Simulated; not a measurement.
# Si4Ta4Se4, a composed functional: a self-consistent calculation at fixed positions

Program: an electronic-structure code (development build), plane waves with its own PAW datasets. The cell is a known structure type with other elements put in, then strained and with its atoms displaced. It was generated, and needn't be a real material.

## Input

Lengths are in Å, energies in eV and positions fractional. Keys for the starting density, mixing and convergence are left out.

```yaml
crystal:
  lattice:
    - [7.026351, -0.002146, 0.009569]
    - [-0.001273, 4.169049, 0.004632]
    - [0.010899, 0.008889, 8.054142]
  atoms:
    - { symbol: Si, position: [0.736038, 0.238119, 0.367821] }
    - { symbol: Si, position: [0.762163, 0.745444, 0.872295] }
    - { symbol: Si, position: [0.246849, 0.239276, 0.123306] }
    - { symbol: Si, position: [0.270565, 0.75343, 0.611938] }
    - { symbol: Ta, position: [0.986267, 0.241473, 0.680739] }
    - { symbol: Ta, position: [0.530994, 0.746882, 0.161042] }
    - { symbol: Ta, position: [0.4775, 0.26399, 0.820121] }
    - { symbol: Ta, position: [0.016338, 0.734681, 0.327751] }
    - { symbol: Se, position: [0.345923, 0.270315, 0.441555] }
    - { symbol: Se, position: [0.157371, 0.750795, 0.942953] }
    - { symbol: Se, position: [0.866222, 0.242136, 0.068185] }
    - { symbol: Se, position: [0.651824, 0.72284, 0.568802] }
kpoints:
  mp_grid: { grid: [3, 4, 3], shift: [0.0, 0.5, 0.5] }
magnetization:
  spin_polarized: false
scf:
  occupations: { method: fermi_dirac }
  lower_state_search: "off"
hamiltonian:
  pseudopotentials: { kind: paw }
  xc: { exchange: { rpbe: 0.83, b88: 0.17 }, correlation: pbesol }
basis:
  ecutwfc: 420
```

## Result

- Free energy: -64337.6384 eV per cell, -5361.4699 eV per atom (its zero depends on the PAW datasets)
- Energy extrapolated to zero smearing: -64337.4742 eV per cell
- Valence electrons: 132
- k-points at the start of the run: 18
- Spin: not polarised

Electrons near each atom are the smooth valence density's integral over a sphere (radii in Å: Si 1.40, Ta 1.40, Se 1.40). The spheres may overlap, only waves up to 11 Å⁻¹ are summed, and the values aren't ionic charges.

| Atom | Electrons |
|---|---|
| Si 1 | 3.28 |
| Si 2 | 3.29 |
| Si 3 | 3.30 |
| Si 4 | 3.33 |
| Ta 5 | 10.79 |
| Ta 6 | 10.81 |
| Ta 7 | 10.81 |
| Ta 8 | 10.81 |
| Se 9 | 15.03 |
| Se 10 | 14.99 |
| Se 11 | 15.01 |
| Se 12 | 15.01 |

Long-wave Fourier components of the smooth valence density, as its integral over the cell times exp(-iG·r), in electrons:

| h k l | d, Å | Re | Im |
|---|---|---|---|
| 0 0 1 | 8.054 | 0.75 | 0.63 |
| 1 0 0 | 7.026 | 0.88 | -1.02 |
| 1 0 1 | 5.302 | 12.8 | -2.36 |
| 1 0 -1 | 5.288 | 11.5 | 1.69 |
| 0 1 0 | 4.169 | -4.16 | -0.05 |
| 0 0 2 | 4.027 | 16.0 | -2.91 |
| 0 1 1 | 3.706 | 8.43 | 0.83 |
| 0 1 -1 | 3.699 | -1.11 | 1.17 |
| 1 -1 0 | 3.586 | 4.63 | 1.53 |
| 1 1 0 | 3.584 | 1.29 | -1.35 |
| 2 0 0 | 3.513 | 9.12 | 0.07 |
| 1 0 2 | 3.498 | 23.7 | -2.49 |
| 1 0 -2 | 3.490 | -24.6 | -3.64 |
| 1 1 1 | 3.279 | 28.7 | -0.76 |

This state isn't known to be the ground state.
